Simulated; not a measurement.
# Nb6Mn6Ge6, PBEsol: a self-consistent calculation at fixed positions

Program: an electronic-structure code (development build), plane waves with its own PAW datasets. The cell is a crystal's, with a point defect. It was generated, and needn't be a real material.

## Input

Lengths are in Å, energies in eV and positions fractional. Keys for the starting density, mixing and convergence are left out.

```yaml
crystal:
  lattice:
    - [6.42884, 0.036798, -0.027134]
    - [-3.197617, 5.553776, 3.669711]
    - [-0.03013, 0.087021, 7.176549]
  atoms:
    - { symbol: Nb, position: [0.570833, 0.000261, 0.247361] }
    - { symbol: Mn, position: [0.578022, 0.998665, 0.742308] }
    - { symbol: Nb, position: [0.417093, 0.415985, 0.042098] }
    - { symbol: Nb, position: [0.411449, 0.417754, 0.540336] }
    - { symbol: Nb, position: [0.993076, 0.569941, 0.46364] }
    - { symbol: Nb, position: [0.998512, 0.568789, 0.971329] }
    - { symbol: Mn, position: [0.242934, 0.994267, 0.999927] }
    - { symbol: Mn, position: [0.254069, 0.004756, 0.487512] }
    - { symbol: Nb, position: [0.751257, 0.745676, 0.119077] }
    - { symbol: Mn, position: [0.743561, 0.743669, 0.631284] }
    - { symbol: Mn, position: [0.012758, 0.267457, 0.381919] }
    - { symbol: Mn, position: [0.989366, 0.248726, 0.880238] }
    - { symbol: Ge, position: [0.328339, 0.661226, 0.167489] }
    - { symbol: Ge, position: [0.33296, 0.660433, 0.668999] }
    - { symbol: Ge, position: [0.654376, 0.330242, 0.338755] }
    - { symbol: Ge, position: [0.67582, 0.33843, 0.824406] }
    - { symbol: Ge, position: [0.99894, 0.00565, 0.24832] }
    - { symbol: Ge, position: [0.987411, 0.993695, 0.755787] }
kpoints:
  mp_grid: { grid: [3, 3, 3], shift: [0.0, 0.5, 0.5] }
magnetization:
  spin_polarized: false
scf:
  occupations: { method: methfessel_paxton, width: 0.0501 }
  lower_state_search: "off"
hamiltonian:
  pseudopotentials: { kind: paw }
  xc: pbesol
basis:
  ecutwfc: 420
```

## Result

- Free energy: -75708.9585 eV per cell, -4206.0533 eV per atom (its zero depends on the PAW datasets)
- Energy extrapolated to zero smearing: -75708.9594 eV per cell
- Valence electrons: 252
- k-points at the start of the run: 14
- Spin: not polarised

Electrons near each atom are the smooth valence density's integral over a sphere (radii in Å: Nb 1.40, Mn 1.40, Ge 1.40). The spheres may overlap, only waves up to 11 Å⁻¹ are summed, and the values aren't ionic charges.

| Atom | Electrons |
|---|---|
| Nb 1 | 11.48 |
| Mn 2 | 14.48 |
| Nb 3 | 11.55 |
| Nb 4 | 11.53 |
| Nb 5 | 11.54 |
| Nb 6 | 11.50 |
| Mn 7 | 14.92 |
| Mn 8 | 14.91 |
| Nb 9 | 12.03 |
| Mn 10 | 14.91 |
| Mn 11 | 15.02 |
| Mn 12 | 15.05 |
| Ge 13 | 13.82 |
| Ge 14 | 13.66 |
| Ge 15 | 13.82 |
| Ge 16 | 13.69 |
| Ge 17 | 13.74 |
| Ge 18 | 13.83 |

Long-wave Fourier components of the smooth valence density, as its integral over the cell times exp(-iG·r), in electrons:

| h k l | d, Å | Re | Im |
|---|---|---|---|
| 0 1 1 | 6.087 | -1.51 | 2.94 |
| 0 0 1 | 5.952 | -1.95 | 4.25 |
| 1 0 0 | 5.585 | 8.29 | -1.69 |
| 1 -1 0 | 5.529 | 4.69 | 2.52 |
| 0 1 0 | 5.527 | 10.1 | -4.48 |
| 1 -1 -1 | 4.808 | 2.61 | 0.67 |
| 1 0 1 | 4.767 | -5.40 | -3.29 |
| 1 1 1 | 3.655 | 4.56 | -3.26 |
| 1 -2 -1 | 3.642 | -1.25 | 5.05 |
| 1 0 -1 | 3.614 | 11.8 | 1.52 |
| 0 1 2 | 3.587 | 34.9 | -0.54 |
| 1 -1 1 | 3.566 | -5.25 | -0.25 |
| 0 2 1 | 3.311 | 2.00 | -0.72 |
| 0 1 -1 | 3.246 | 4.84 | -3.47 |

This state isn't known to be the ground state.
